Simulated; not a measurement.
# Rb2C2S2, PBE: a self-consistent calculation at fixed positions

Program: an electronic-structure code (development build), plane waves with its own PAW datasets. The cell is a known structure type with other elements put in, then strained and with its atoms displaced. It was generated, and needn't be a real material.

## Input

Lengths are in Å, energies in eV and positions fractional. Keys for the starting density, mixing and convergence are left out.

```yaml
crystal:
  lattice:
    - [3.146308, 3.825615, 0.03505]
    - [3.069559, -3.762856, 0.087957]
    - [-0.12221, 0.042982, -6.171792]
  atoms:
    - { symbol: Rb, position: [0.320341, 0.584353, 0.737144] }
    - { symbol: Rb, position: [0.665789, 0.381398, 0.248248] }
    - { symbol: C, position: [0.005647, 0.053836, 0.980547] }
    - { symbol: C, position: [0.044471, 0.018825, 0.495375] }
    - { symbol: S, position: [0.818783, 0.192566, 0.729721] }
    - { symbol: S, position: [0.185072, 0.841386, 0.238186] }
kpoints:
  mp_grid: { grid: [4, 4, 3], shift: [0.5, 0.5, 0.5] }
magnetization:
  spin_polarized: false
scf:
  occupations: { method: cold, width: 0.0214 }
  lower_state_search: "off"
hamiltonian:
  pseudopotentials: { kind: paw }
  xc: pbe
basis:
  ecutwfc: 420
```

## Result

- Free energy: -8833.5666 eV per cell, -1472.2611 eV per atom (its zero depends on the PAW datasets)
- Energy extrapolated to zero smearing: -8833.5664 eV per cell
- Valence electrons: 38
- k-points at the start of the run: 24
- Spin: not polarised

Electrons near each atom are the smooth valence density's integral over a sphere (radii in Å: Rb 1.40, C 1.06, S 1.32). The spheres may overlap, only waves up to 11 Å⁻¹ are summed, and the values aren't ionic charges.

| Atom | Electrons |
|---|---|
| Rb 1 | 7.51 |
| Rb 2 | 7.50 |
| C 3 | 3.29 |
| C 4 | 3.34 |
| S 5 | 5.29 |
| S 6 | 5.23 |

Long-wave Fourier components of the smooth valence density, as its integral over the cell times exp(-iG·r), in electrons:

| h k l | d, Å | Re | Im |
|---|---|---|---|
| 0 0 1 | 6.168 | -0.78 | 0.28 |
| 1 0 0 | 4.855 | 4.01 | -1.42 |
| 0 1 0 | 4.758 | 0.07 | -3.04 |
| 1 0 -1 | 3.856 | -2.87 | -0.19 |
| 0 1 -1 | 3.842 | 0.12 | 0.82 |
| 1 -1 0 | 3.793 | -0.70 | 0.06 |
| 1 0 1 | 3.775 | 3.26 | 1.20 |
| 0 1 1 | 3.697 | 0.12 | -1.28 |
| 1 -1 1 | 3.252 | -13.5 | 0.68 |
| 1 -1 -1 | 3.210 | 13.4 | -0.05 |
| 1 1 0 | 3.106 | 17.2 | -1.25 |
| 0 0 2 | 3.084 | -9.31 | -1.26 |
| 1 1 -1 | 2.819 | 3.02 | 0.20 |
| 1 1 1 | 2.731 | -3.50 | -0.43 |

This state isn't known to be the ground state.
